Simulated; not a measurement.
# P2Tl2O8, LDA: a self-consistent calculation at fixed positions

Program: an electronic-structure code (development build), plane waves with its own PAW datasets. The cell is strained, with displaced atoms. It was generated, and needn't be a real material.

## Input

Lengths are in Å, energies in eV and positions fractional. Keys for the starting density, mixing and convergence are left out.

```yaml
crystal:
  lattice:
    - [2.691264, 4.03411, -0.013916]
    - [2.714375, -4.049676, 0.001909]
    - [0.015738, 0.01397, -7.126688]
  atoms:
    - { symbol: P, position: [0.355404, 0.641403, 0.748103] }
    - { symbol: P, position: [0.635904, 0.346046, 0.252508] }
    - { symbol: Tl, position: [0.005298, 0.006213, 0.993906] }
    - { symbol: Tl, position: [0.013025, 0.002917, 0.493627] }
    - { symbol: O, position: [0.706639, 0.773295, 0.744864] }
    - { symbol: O, position: [0.284961, 0.233694, 0.249201] }
    - { symbol: O, position: [0.767844, 0.7085, 0.24663] }
    - { symbol: O, position: [0.231865, 0.295713, 0.744255] }
    - { symbol: O, position: [0.24904, 0.764855, 0.935406] }
    - { symbol: O, position: [0.752511, 0.244405, 0.43324] }
    - { symbol: O, position: [0.751812, 0.238854, 0.072486] }
    - { symbol: O, position: [0.24397, 0.759343, 0.574119] }
kpoints:
  mp_grid: { grid: [4, 4, 3], shift: [0.0, 0.0, 0.0] }
magnetization:
  spin_polarized: false
scf:
  occupations: { method: methfessel_paxton, width: 0.0242 }
  lower_state_search: "off"
hamiltonian:
  pseudopotentials: { kind: paw }
  xc: lda
basis:
  ecutwfc: 420
```

## Result

- Free energy: -28185.9259 eV per cell, -2348.8272 eV per atom (its zero depends on the PAW datasets)
- Energy extrapolated to zero smearing: -28185.9259 eV per cell
- Valence electrons: 84
- k-points at the start of the run: 26
- Spin: not polarised

Electrons near each atom are the smooth valence density's integral over a sphere (radii in Å: P 1.39, Tl 1.40, O 0.95). The spheres may overlap, only waves up to 11 Å⁻¹ are summed, and the values aren't ionic charges.

| Atom | Electrons |
|---|---|
| P 1 | 8.96 |
| P 2 | 8.82 |
| Tl 3 | 11.46 |
| Tl 4 | 11.45 |
| O 5 | 5.82 |
| O 6 | 5.83 |
| O 7 | 5.76 |
| O 8 | 5.84 |
| O 9 | 5.81 |
| O 10 | 5.84 |
| O 11 | 5.85 |
| O 12 | 5.89 |

Long-wave Fourier components of the smooth valence density, as its integral over the cell times exp(-iG·r), in electrons:

| h k l | d, Å | Re | Im |
|---|---|---|---|
| 0 0 1 | 7.127 | -0.29 | -0.05 |
| 0 1 0 | 4.505 | 15.1 | -0.62 |
| 1 0 0 | 4.482 | 14.0 | -1.18 |
| 1 -1 0 | 4.042 | 14.6 | -0.22 |
| 0 1 1 | 3.811 | -12.0 | 0.17 |
| 0 1 -1 | 3.806 | 12.7 | 0.09 |
| 1 0 1 | 3.804 | 12.2 | 0.16 |
| 1 0 -1 | 3.784 | -12.2 | 0.44 |
| 0 0 2 | 3.563 | 4.75 | -0.30 |
| 1 -1 1 | 3.522 | -10.6 | 0.31 |
| 1 -1 -1 | 3.510 | 10.1 | 0.63 |
| 1 0 2 | 2.797 | 15.6 | 0.28 |
| 0 1 2 | 2.797 | 16.5 | 0.76 |
| 0 1 -2 | 2.793 | 15.8 | -1.36 |

This state isn't known to be the ground state.
